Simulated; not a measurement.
# Au2SrSi2, PBEsol: a self-consistent calculation at fixed positions

Program: an electronic-structure code (development build), plane waves with its own PAW datasets. The cell is a known structure type with other elements put in, at an estimated volume, with no exact symmetry. It was generated, and needn't be a real material.

## Input

Lengths are in Å, energies in eV and positions fractional. Keys for the starting density, mixing and convergence are left out.

```yaml
crystal:
  lattice:
    - [-0.01442087, 4.39903137, 0.01327027]
    - [4.37995735, -0.01442087, 0.02535711]
    - [2.1533492, 2.17690929, -5.07118961]
  atoms:
    - { symbol: Au, position: [0.635894, 0.225193, 0.543603] }
    - { symbol: Au, position: [0.261849, 0.692923, 0.504055] }
    - { symbol: Sr, position: [0.965649, 0.995262, 0.967133] }
    - { symbol: Si, position: [0.338956, 0.32012, 0.281906] }
    - { symbol: Si, position: [0.57677, 0.641392, 0.761943] }
kpoints:
  mp_grid: { grid: [5, 5, 4], shift: [0.5, 0.0, 0.0] }
magnetization:
  spin_polarized: false
scf:
  occupations: { method: fermi_dirac, width: 0.1134 }
  lower_state_search: "off"
hamiltonian:
  pseudopotentials: { kind: paw }
  xc: pbesol
basis:
  ecutwfc: 420
```

## Result

- Free energy: -30751.0547 eV per cell, -6150.2109 eV per atom (its zero depends on the PAW datasets)
- Energy extrapolated to zero smearing: -30751.0134 eV per cell
- Valence electrons: 56
- k-points at the start of the run: 51
- Spin: not polarised

Electrons near each atom are the smooth valence density's integral over a sphere (radii in Å: Au 1.40, Sr 1.40, Si 1.40). The spheres may overlap, only waves up to 11 Å⁻¹ are summed, and the values aren't ionic charges.

| Atom | Electrons |
|---|---|
| Au 1 | 18.22 |
| Au 2 | 18.17 |
| Sr 3 | 8.12 |
| Si 4 | 3.59 |
| Si 5 | 3.59 |

Long-wave Fourier components of the smooth valence density, as its integral over the cell times exp(-iG·r), in electrons:

| h k l | d, Å | Re | Im |
|---|---|---|---|
| 0 0 1 | 5.090 | -24.3 | 6.25 |
| 1 0 0 | 4.047 | -7.25 | -2.93 |
| 0 1 0 | 4.040 | 1.32 | -0.81 |
| 1 0 1 | 4.029 | 10.7 | 3.55 |
| 0 1 1 | 4.006 | 9.19 | 2.19 |
| 1 -1 0 | 3.114 | -14.2 | -0.13 |
| 1 1 1 | 3.093 | -15.0 | -7.24 |
| 0 1 -1 | 2.698 | 4.69 | -0.59 |
| 1 0 -1 | 2.695 | 14.2 | 5.19 |
| 1 0 2 | 2.679 | 1.24 | 2.26 |
| 0 1 2 | 2.667 | -2.73 | 1.85 |
| 1 -1 1 | 2.661 | 22.4 | -0.17 |
| 1 1 0 | 2.658 | 20.1 | 11.7 |
| 1 -1 -1 | 2.652 | 20.6 | 3.55 |

This state isn't known to be the ground state.
